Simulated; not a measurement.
# Yb2Zn2Sn2, PBE: a self-consistent calculation at fixed positions

Program: an electronic-structure code (development build), plane waves with its own PAW datasets. The cell is disordered. It was generated, and needn't be a real material.

## Input

Lengths are in Å, energies in eV and positions fractional. Keys for the starting density, mixing and convergence are left out.

```yaml
crystal:
  lattice:
    - [4.634351, 0.233012, 0.010734]
    - [0.178461, 5.486063, 1.054941]
    - [0.343946, 0.803796, 5.863061]
  atoms:
    - { symbol: Yb, position: [0.914382, 0.656481, 0.835363] }
    - { symbol: Yb, position: [0.924597, 0.934052, 0.249883] }
    - { symbol: Zn, position: [0.125907, 0.359088, 0.530058] }
    - { symbol: Zn, position: [0.398593, 0.938454, 0.553619] }
    - { symbol: Sn, position: [0.63628, 0.416113, 0.320891] }
    - { symbol: Sn, position: [0.434711, 0.126551, 0.907663] }
kpoints:
  mp_grid: { grid: [4, 4, 3], shift: [0.5, 0.5, 0.5] }
magnetization:
  spin_polarized: false
scf:
  occupations: { method: fermi_dirac }
  lower_state_search: "off"
hamiltonian:
  pseudopotentials: { kind: paw }
  xc: pbe
basis:
  ecutwfc: 420
```

## Result

- Free energy: -46276.7986 eV per cell, -7712.7998 eV per atom (its zero depends on the PAW datasets)
- Energy extrapolated to zero smearing: -46276.6897 eV per cell
- Valence electrons: 100
- k-points at the start of the run: 24
- Spin: not polarised

Electrons near each atom are the smooth valence density's integral over a sphere (radii in Å: Yb 1.40, Zn 1.40, Sn 1.40). The spheres may overlap, only waves up to 11 Å⁻¹ are summed, and the values aren't ionic charges.

| Atom | Electrons |
|---|---|
| Yb 1 | 22.06 |
| Yb 2 | 22.12 |
| Zn 3 | 11.42 |
| Zn 4 | 11.37 |
| Sn 5 | 12.36 |
| Sn 6 | 12.34 |

Long-wave Fourier components of the smooth valence density, as its integral over the cell times exp(-iG·r), in electrons:

| h k l | d, Å | Re | Im |
|---|---|---|---|
| 0 0 1 | 5.608 | -5.06 | -1.60 |
| 0 1 0 | 5.282 | 8.74 | 7.49 |
| 0 1 1 | 4.654 | -4.46 | -4.84 |
| 1 0 0 | 4.620 | 16.7 | 9.96 |
| 1 0 1 | 3.644 | 15.9 | 7.15 |
| 1 1 0 | 3.593 | -18.7 | 13.5 |
| 1 0 -1 | 3.493 | -7.69 | 13.2 |
| 1 1 1 | 3.441 | -0.32 | -24.4 |
| 1 -1 0 | 3.373 | 7.33 | -26.8 |
| 0 1 -1 | 3.350 | 7.23 | 19.8 |
| 1 -1 -1 | 3.138 | -7.94 | 5.20 |
| 0 1 2 | 2.885 | -6.71 | -26.9 |
| 0 0 2 | 2.804 | -11.2 | 18.7 |
| 0 2 1 | 2.750 | 21.9 | -46.9 |

This state isn't known to be the ground state.
